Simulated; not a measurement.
# TaCa2, PBE with spin-orbit coupling: a self-consistent calculation at fixed positions

Program: an electronic-structure code (development build), plane waves with its own PAW datasets. The cell is a known structure type with other elements put in, at an estimated volume, with no exact symmetry. It was generated, and needn't be a real material.

## Input

Lengths are in Å, energies in eV and positions fractional. Keys for the starting density, mixing and convergence are left out.

```yaml
crystal:
  lattice:
    - [-1.68173747, 2.94130313, 0.01854655]
    - [1.68889465, 0.0776323, 12.13784181]
    - [1.81172215, 3.01667642, 0.00161784]
  atoms:
    - { symbol: Ta, position: [0.94161, 0.009129, 0.917138] }
    - { symbol: Ca, position: [0.354762, 0.195118, 0.17833] }
    - { symbol: Ca, position: [0.197419, 0.810921, 0.328497] }
kpoints:
  mp_grid: { grid: [6, 2, 6], shift: [0.5, 0.0, 0.5] }
magnetization:
  noncollinear: true
  spin_orbit: true
scf:
  occupations: { method: methfessel_paxton, width: 0.1259 }
hamiltonian:
  pseudopotentials: { kind: paw_fr }
  xc: pbe
basis:
  ecutwfc: 420
```

## Result

- Free energy: -13585.6743 eV per cell, -4528.5581 eV per atom (its zero depends on the PAW datasets)
- Energy extrapolated to zero smearing: -13585.6739 eV per cell
- Valence electrons: 33
- k-points at the start of the run: 36
- Spin: spinor wavefunctions, with every site's spin moment under 0.01 μB

Electrons near each atom are the smooth valence density's integral over a sphere (radii in Å: Ta 1.40, Ca 1.40). The spheres may overlap, only waves up to 11 Å⁻¹ are summed, and the values aren't ionic charges.

| Atom | Electrons |
|---|---|
| Ta 1 | 10.90 |
| Ca 2 | 8.62 |
| Ca 3 | 8.56 |

Long-wave Fourier components of the smooth valence density, as its integral over the cell times exp(-iG·r), in electrons:

| h k l | d, Å | Re | Im |
|---|---|---|---|
| 0 1 0 | 12.146 | 19.2 | -0.84 |
| 0 2 0 | 6.073 | -1.50 | -0.82 |
| 0 3 0 | 4.049 | -3.98 | -0.77 |
| 0 0 1 | 3.048 | 5.52 | -6.83 |
| 0 1 1 | 3.044 | 5.54 | -5.48 |
| 0 4 0 | 3.036 | 7.51 | -1.54 |
| 1 0 1 | 2.977 | -6.90 | 7.02 |
| 1 0 0 | 2.938 | 4.29 | -7.32 |
| 1 -1 0 | 2.930 | 4.53 | -5.66 |
| 1 1 1 | 2.896 | 0.57 | 5.29 |
| 1 -1 1 | 2.887 | -0.47 | 5.63 |
| 0 1 -1 | 2.876 | 5.10 | -4.47 |
| 0 2 1 | 2.866 | 5.79 | 6.26 |
| 1 1 0 | 2.787 | 5.78 | 3.11 |

This state isn't known to be the ground state.
